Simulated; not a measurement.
# SnB2O6Mg, r2SCAN: a self-consistent calculation at fixed positions

Program: an electronic-structure code (development build), plane waves with its own PAW datasets. The cell is strained, with displaced atoms. It was generated, and needn't be a real material.

## Input

Lengths are in Å, energies in eV and positions fractional. Keys for the starting density, mixing and convergence are left out.

```yaml
crystal:
  lattice:
    - [2.209473, 4.062039, -0.016732]
    - [-2.289486, 4.108235, 0.031738]
    - [-2.314061, 1.393967, 4.885597]
  atoms:
    - { symbol: Sn, position: [0.506069, 0.001986, 0.493031] }
    - { symbol: B, position: [0.246779, 0.467668, 0.817584] }
    - { symbol: B, position: [0.735086, 0.534935, 0.187448] }
    - { symbol: O, position: [0.519574, 0.249905, 0.717935] }
    - { symbol: O, position: [0.228939, 0.788701, 0.734695] }
    - { symbol: O, position: [0.979195, 0.495261, 0.736909] }
    - { symbol: O, position: [0.483412, 0.752981, 0.266332] }
    - { symbol: O, position: [0.76342, 0.198247, 0.268354] }
    - { symbol: O, position: [0.022197, 0.516948, 0.264383] }
    - { symbol: Mg, position: [0.978718, 0.003856, 0.009963] }
kpoints:
  mp_grid: { grid: [5, 5, 4], shift: [0.5, 0.5, 0.0] }
magnetization:
  spin_polarized: false
scf:
  occupations: { method: fermi_dirac, width: 0.0205 }
  lower_state_search: "off"
hamiltonian:
  pseudopotentials: { kind: paw }
  xc: r2scan
basis:
  ecutwfc: 500
```

## Result

- Free energy: -11694.4573 eV per cell, -1169.4457 eV per atom (its zero depends on the PAW datasets)
- Energy extrapolated to zero smearing: -11694.4573 eV per cell
- Valence electrons: 66
- k-points at the start of the run: 51
- Spin: not polarised

Electrons near each atom are the smooth valence density's integral over a sphere (radii in Å: Sn 1.40, B 1.15, O 0.95, Mg 1.40). The spheres may overlap, only waves up to 11 Å⁻¹ are summed, and the values aren't ionic charges.

| Atom | Electrons |
|---|---|
| Sn 1 | 12.64 |
| B 2 | 6.01 |
| B 3 | 5.79 |
| O 4 | 5.93 |
| O 5 | 5.98 |
| O 6 | 6.10 |
| O 7 | 6.03 |
| O 8 | 6.01 |
| O 9 | 6.01 |
| Mg 10 | 9.65 |

Long-wave Fourier components of the smooth valence density, as the integral over the cell of the density times exp(-iG·r), in electrons:

| h k l | d, Å | Re | Im |
|---|---|---|---|
| 0 0 1 | 4.858 | -4.61 | -1.02 |
| 1 1 0 | 3.929 | -1.14 | 2.43 |
| 0 1 1 | 3.854 | -0.67 | -0.91 |
| 1 0 0 | 3.758 | -0.71 | 1.44 |
| 1 1 1 | 3.568 | 7.41 | -0.19 |
| 1 0 -1 | 3.468 | 6.89 | 0.07 |
| 0 1 0 | 3.459 | 6.77 | 0.23 |
| 1 1 -1 | 2.714 | 20.6 | -0.08 |
| 0 1 2 | 2.713 | 20.7 | -1.16 |
| 1 0 1 | 2.643 | 22.2 | 0.76 |
| 0 0 2 | 2.429 | -10.9 | -0.70 |
| 1 1 2 | 2.376 | 0.05 | -0.94 |
| 1 0 -2 | 2.355 | -1.19 | 1.61 |
| 1 2 1 | 2.350 | 4.15 | -0.46 |

This state isn't known to be the ground state.
